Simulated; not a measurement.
# Tb2Cu2As4, PBE: a self-consistent calculation at fixed positions

Program: an electronic-structure code (development build), plane waves with its own PAW datasets. The cell is a known structure type with other elements put in, then strained and with its atoms displaced. It was generated, and needn't be a real material.

## Input

Lengths are in Å, energies in eV and positions fractional. Keys for the starting density, mixing and convergence are left out.

```yaml
crystal:
  lattice:
    - [4.077352, 0.087383, 0.142098]
    - [0.087383, 4.113906, 0.132432]
    - [0.330111, 0.307656, 9.444705]
  atoms:
    - { symbol: Tb, position: [0.274245, 0.236591, 0.735176] }
    - { symbol: Tb, position: [0.74066, 0.748824, 0.266475] }
    - { symbol: Cu, position: [0.729, 0.239339, 0.993398] }
    - { symbol: Cu, position: [0.240352, 0.73341, 0.993557] }
    - { symbol: As, position: [0.730396, 0.257785, 0.493468] }
    - { symbol: As, position: [0.274385, 0.775468, 0.49492] }
    - { symbol: As, position: [0.257503, 0.253928, 0.176915] }
    - { symbol: As, position: [0.757604, 0.746735, 0.835918] }
kpoints:
  mp_grid: { grid: [5, 5, 2], shift: [0.0, 0.0, 0.5] }
magnetization:
  spin_polarized: false
scf:
  occupations: { method: fermi_dirac }
  lower_state_search: "off"
hamiltonian:
  pseudopotentials: { kind: paw }
  xc: pbe
basis:
  ecutwfc: 420
```

## Result

- Free energy: -52557.9633 eV per cell, -6569.7454 eV per atom (its zero depends on the PAW datasets)
- Energy extrapolated to zero smearing: -52557.1759 eV per cell
- Valence electrons: 136
- k-points at the start of the run: 25
- Spin: not polarised

Electrons near each atom are the smooth valence density's integral over a sphere (radii in Å: Tb 1.40, Cu 1.40, As 1.40). The spheres may overlap, only waves up to 11 Å⁻¹ are summed, and the values aren't ionic charges.

| Atom | Electrons |
|---|---|
| Tb 1 | 16.90 |
| Tb 2 | 16.93 |
| Cu 3 | 18.52 |
| Cu 4 | 18.52 |
| As 5 | 13.99 |
| As 6 | 13.98 |
| As 7 | 14.08 |
| As 8 | 14.20 |

Long-wave Fourier components of the smooth valence density, as its integral over the cell times exp(-iG·r), in electrons:

| h k l | d, Å | Re | Im |
|---|---|---|---|
| 0 0 1 | 9.414 | 18.4 | -0.08 |
| 0 0 2 | 4.707 | 15.4 | 5.98 |
| 0 1 0 | 4.105 | 1.27 | -0.12 |
| 1 0 0 | 4.067 | -7.41 | 0.10 |
| 0 1 1 | 3.852 | 4.58 | 2.00 |
| 1 0 1 | 3.829 | 9.21 | 0.25 |
| 0 1 -1 | 3.679 | -8.68 | -0.51 |
| 1 0 -1 | 3.645 | -4.22 | 0.70 |
| 0 1 2 | 3.194 | -22.2 | 1.07 |
| 1 0 2 | 3.186 | -23.8 | 1.99 |
| 0 0 3 | 3.138 | -4.41 | 3.82 |
| 0 1 -2 | 3.002 | 21.1 | 1.41 |
| 1 0 -2 | 2.979 | 20.1 | 0.53 |
| 1 1 0 | 2.948 | 5.05 | 3.91 |

This state isn't known to be the ground state.
